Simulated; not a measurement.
# Sn2Se4N4C4, r2SCAN: a self-consistent calculation at fixed positions

Program: an electronic-structure code (development build), plane waves with its own PAW datasets. The cell is a known structure type with other elements put in, at an estimated volume. It was generated, and needn't be a real material.

## Input

Lengths are in Å, energies in eV and positions fractional. Keys for the starting density, mixing and convergence are left out.

```yaml
crystal:
  lattice:
    - [4.978583, 0.0, 0.0]
    - [-0.325436, 5.775715, 0.0]
    - [-1.323326, -1.947945, 10.121597]
  atoms:
    - { symbol: Sn, position: [0.67838, 0.18264, 0.24364] }
    - { symbol: Sn, position: [0.32162, 0.81736, 0.75636] }
    - { symbol: Se, position: [0.23741, 0.86145, 0.09592] }
    - { symbol: Se, position: [0.76259, 0.13855, 0.90408] }
    - { symbol: Se, position: [0.1209, 0.2832, 0.62518] }
    - { symbol: Se, position: [0.8791, 0.7168, 0.37482] }
    - { symbol: "N", position: [0.3627, 0.4093, 0.15043] }
    - { symbol: "N", position: [0.6373, 0.5907, 0.84957] }
    - { symbol: "N", position: [0.4208, 0.2229, 0.40715] }
    - { symbol: "N", position: [0.5792, 0.7771, 0.59285] }
    - { symbol: C, position: [0.3161, 0.598, 0.12839] }
    - { symbol: C, position: [0.6839, 0.402, 0.87161] }
    - { symbol: C, position: [0.3003, 0.2494, 0.49937] }
    - { symbol: C, position: [0.6997, 0.7506, 0.50063] }
kpoints:
  mp_grid: { grid: [4, 3, 2], shift: [0.5, 0.0, 0.0] }
magnetization:
  spin_polarized: false
scf:
  occupations: { method: fermi_dirac, width: 0.0211 }
  lower_state_search: "off"
hamiltonian:
  pseudopotentials: { kind: paw }
  xc: r2scan
basis:
  ecutwfc: 500
```

## Result

- Free energy: -36531.3558 eV per cell, -2609.3826 eV per atom (its zero depends on the PAW datasets)
- Energy extrapolated to zero smearing: -36531.3558 eV per cell
- Valence electrons: 128
- k-points at the start of the run: 12
- Spin: not polarised

Electrons near each atom are the smooth valence density's integral over a sphere (radii in Å: Sn 1.40, Se 1.40, N 1.02, C 1.06). The spheres may overlap, only waves up to 11 Å⁻¹ are summed, and the values aren't ionic charges.

| Atom | Electrons |
|---|---|
| Sn 1 | 11.99 |
| Sn 2 | 11.99 |
| Se 3 | 15.50 |
| Se 4 | 15.50 |
| Se 5 | 15.50 |
| Se 6 | 15.50 |
| N 7 | 5.31 |
| N 8 | 5.31 |
| N 9 | 5.34 |
| N 10 | 5.34 |
| C 11 | 4.85 |
| C 12 | 4.85 |
| C 13 | 4.86 |
| C 14 | 4.86 |

Long-wave Fourier components of the smooth valence density, as its integral over the cell times exp(-iG·r), in electrons:

| h k l | d, Å | Re | Im |
|---|---|---|---|
| 0 0 1 | 10.122 | -0.14 | 0.00 |
| 0 1 0 | 5.672 | 10.4 | 0.00 |
| 0 1 -1 | 5.402 | 5.16 | 0.00 |
| 0 0 2 | 5.061 | -5.46 | 0.00 |
| 1 0 0 | 4.922 | -5.36 | 0.00 |
| 1 0 -1 | 4.692 | -14.8 | 0.00 |
| 0 1 1 | 4.592 | 14.4 | 0.00 |
| 1 0 1 | 4.201 | -3.70 | 0.00 |
| 0 1 -2 | 4.190 | 2.26 | 0.00 |
| 1 -1 0 | 3.876 | -9.65 | 0.00 |
| 1 0 -2 | 3.804 | 51.8 | 0.00 |
| 1 -1 1 | 3.643 | -50.5 | 0.00 |
| 1 1 -1 | 3.634 | 16.2 | 0.00 |
| 1 -1 -1 | 3.597 | -4.28 | 0.00 |

This state isn't known to be the ground state.
